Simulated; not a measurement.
# Ga2ZnTe4, r2SCAN: a self-consistent calculation at fixed positions

Program: an electronic-structure code (development build), plane waves with its own PAW datasets. The cell is a known structure type with other elements put in, at an estimated volume. It was generated, and needn't be a real material.

## Input

Lengths are in Å, energies in eV and positions fractional. Keys for the starting density, mixing and convergence are left out.

```yaml
crystal:
  lattice:
    - [0.0, 5.998353, 0.0]
    - [5.998353, 0.0, 0.0]
    - [2.999176, 2.999176, -5.996393]
  atoms:
    - { symbol: Ga, position: [0.5, 0.5, 0.0] }
    - { symbol: Ga, position: [0.75, 0.25, 0.5] }
    - { symbol: Zn, position: [0.0, 0.0, 0.0] }
    - { symbol: Te, position: [0.375, 0.375, 0.75] }
    - { symbol: Te, position: [0.625, 0.125, 0.25] }
    - { symbol: Te, position: [0.875, 0.875, 0.75] }
    - { symbol: Te, position: [0.125, 0.625, 0.25] }
kpoints:
  mp_grid: { grid: [4, 4, 3], shift: [0.5, 0.5, 0.0] }
magnetization:
  spin_polarized: false
scf:
  occupations: { method: gaussian, width: 0.0148 }
  lower_state_search: "off"
hamiltonian:
  pseudopotentials: { kind: paw }
  xc: r2scan
basis:
  ecutwfc: 500
```

## Result

- Free energy: -38888.5801 eV per cell, -5555.5114 eV per atom (its zero depends on the PAW datasets)
- Energy extrapolated to zero smearing: -38888.5801 eV per cell
- Valence electrons: 102
- k-points at the start of the run: 24
- Spin: not polarised

Electrons near each atom are the smooth valence density's integral over a sphere (radii in Å: Ga 1.40, Zn 1.40, Te 1.40). The spheres may overlap, only waves up to 11 Å⁻¹ are summed, and the values aren't ionic charges.

| Atom | Electrons |
|---|---|
| Ga 1 | 12.12 |
| Ga 2 | 12.12 |
| Zn 3 | 11.37 |
| Te 4 | 14.23 |
| Te 5 | 14.23 |
| Te 6 | 14.23 |
| Te 7 | 14.23 |

Long-wave Fourier components of the smooth valence density, as its integral over the cell times exp(-iG·r), in electrons:

| h k l | d, Å | Re | Im |
|---|---|---|---|
| 0 0 1 | 5.996 | 10.7 | 0.00 |
| 0 1 0 | 5.365 | -0.79 | -11.2 |
| 0 1 1 | 5.365 | -0.79 | 11.2 |
| 1 0 0 | 5.365 | -0.79 | 11.2 |
| 1 0 1 | 5.365 | -0.79 | -11.2 |
| 1 1 1 | 4.242 | 9.62 | 0.00 |
| 1 -1 0 | 4.242 | 9.62 | 0.00 |
| 1 1 2 | 3.463 | 28.5 | -42.2 |
| 1 -1 1 | 3.463 | 28.5 | 42.2 |
| 1 -1 -1 | 3.463 | 28.5 | -42.2 |
| 1 1 0 | 3.463 | 28.5 | 42.2 |
| 0 1 2 | 3.326 | -0.61 | -9.38 |
| 1 0 2 | 3.326 | -0.60 | 9.38 |
| 0 1 -1 | 3.326 | -0.61 | 9.38 |

This state isn't known to be the ground state.
